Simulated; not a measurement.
# Mn3P4Li4, r2SCAN +U: a self-consistent calculation at fixed positions

Program: an electronic-structure code (development build), plane waves with its own PAW datasets. The cell is a crystal's, with a point defect. It was generated, and needn't be a real material.

## Input

Lengths are in Å, energies in eV and positions fractional. Keys for the starting density, mixing and convergence are left out.

```yaml
crystal:
  lattice:
    - [8.351907, -0.008667, 0.002181]
    - [-0.004334, 4.185041, 0.005668]
    - [0.001572, 0.00817, 6.046611]
  atoms:
    - { symbol: Mn, position: [0.554075, 0.956803, 0.04136] }
    - { symbol: Mn, position: [0.233887, 0.53272, 0.985749] }
    - { symbol: Mn, position: [0.73567, 0.450833, 0.01957] }
    - { symbol: P, position: [0.993901, 0.514683, 0.779598] }
    - { symbol: P, position: [0.505368, 0.540051, 0.692869] }
    - { symbol: P, position: [0.270992, 0.993127, 0.279481] }
    - { symbol: P, position: [0.759788, 0.942145, 0.245695] }
    - { symbol: Li, position: [0.002811, 0.00766, 0.467506] }
    - { symbol: Li, position: [0.529613, 0.064091, 0.473088] }
    - { symbol: Li, position: [0.238459, 0.590996, 0.482307] }
    - { symbol: Li, position: [0.790479, 0.485576, 0.542454] }
kpoints:
  mp_grid: { grid: [2, 4, 3], shift: [0.0, 0.5, 0.5] }
magnetization:
  spin_polarized: false
scf:
  occupations: { method: fermi_dirac, width: 0.1307 }
  lower_state_search: "off"
hamiltonian:
  pseudopotentials: { kind: paw }
  xc: r2scan
  hubbard:
    projectors: all-electron-ortho-atomic
    sites: [{ species: Mn, l: d, u_eff: 4.85 }]
basis:
  ecutwfc: 500
```

## Result

- Free energy: -15554.7406 eV per cell, -1414.0673 eV per atom (its zero depends on the PAW datasets)
- Energy extrapolated to zero smearing: -15554.5727 eV per cell
- Valence electrons: 77
- k-points at the start of the run: 12
- Spin: not polarised

Electrons near each atom are the smooth valence density's integral over a sphere (radii in Å: Mn 1.40, P 1.39, Li 1.40). The spheres may overlap, only waves up to 11 Å⁻¹ are summed, and the values aren't ionic charges.

| Atom | Electrons |
|---|---|
| Mn 1 | 14.38 |
| Mn 2 | 13.95 |
| Mn 3 | 14.22 |
| P 4 | 4.39 |
| P 5 | 4.30 |
| P 6 | 4.40 |
| P 7 | 4.73 |
| Li 8 | 2.72 |
| Li 9 | 3.00 |
| Li 10 | 3.03 |
| Li 11 | 2.90 |

Eigenvalues of the Hubbard occupation matrices (for one spin):

- Mn 1 3d: 0.07 0.12 0.84 0.88 0.96
- Mn 2 3d: 0.04 0.09 0.72 0.97 0.97
- Mn 3 3d: 0.05 0.10 0.84 0.92 0.93

Long-wave Fourier components of the smooth valence density, as its integral over the cell times exp(-iG·r), in electrons:

| h k l | d, Å | Re | Im |
|---|---|---|---|
| 1 0 0 | 8.352 | -12.6 | 5.41 |
| 0 0 1 | 6.047 | 28.6 | -4.73 |
| 1 0 1 | 4.899 | -7.44 | 8.52 |
| 1 0 -1 | 4.896 | -13.1 | 0.72 |
| 0 1 0 | 4.185 | -11.5 | 4.35 |
| 2 0 0 | 4.176 | -14.1 | -11.3 |
| 1 -1 0 | 3.745 | -16.8 | 5.67 |
| 1 1 0 | 3.739 | -5.97 | 1.66 |
| 0 1 1 | 3.446 | -10.8 | -10.8 |
| 2 0 1 | 3.437 | -15.1 | -4.69 |
| 0 1 -1 | 3.437 | -11.6 | 13.9 |
| 2 0 -1 | 3.435 | -12.0 | -17.1 |
| 1 -1 -1 | 3.187 | -12.9 | 5.00 |
| 1 1 1 | 3.184 | -7.76 | 3.94 |

A later search on this cell and these settings reached a state 1.1 meV per atom lower, so the state above isn't the ground state.
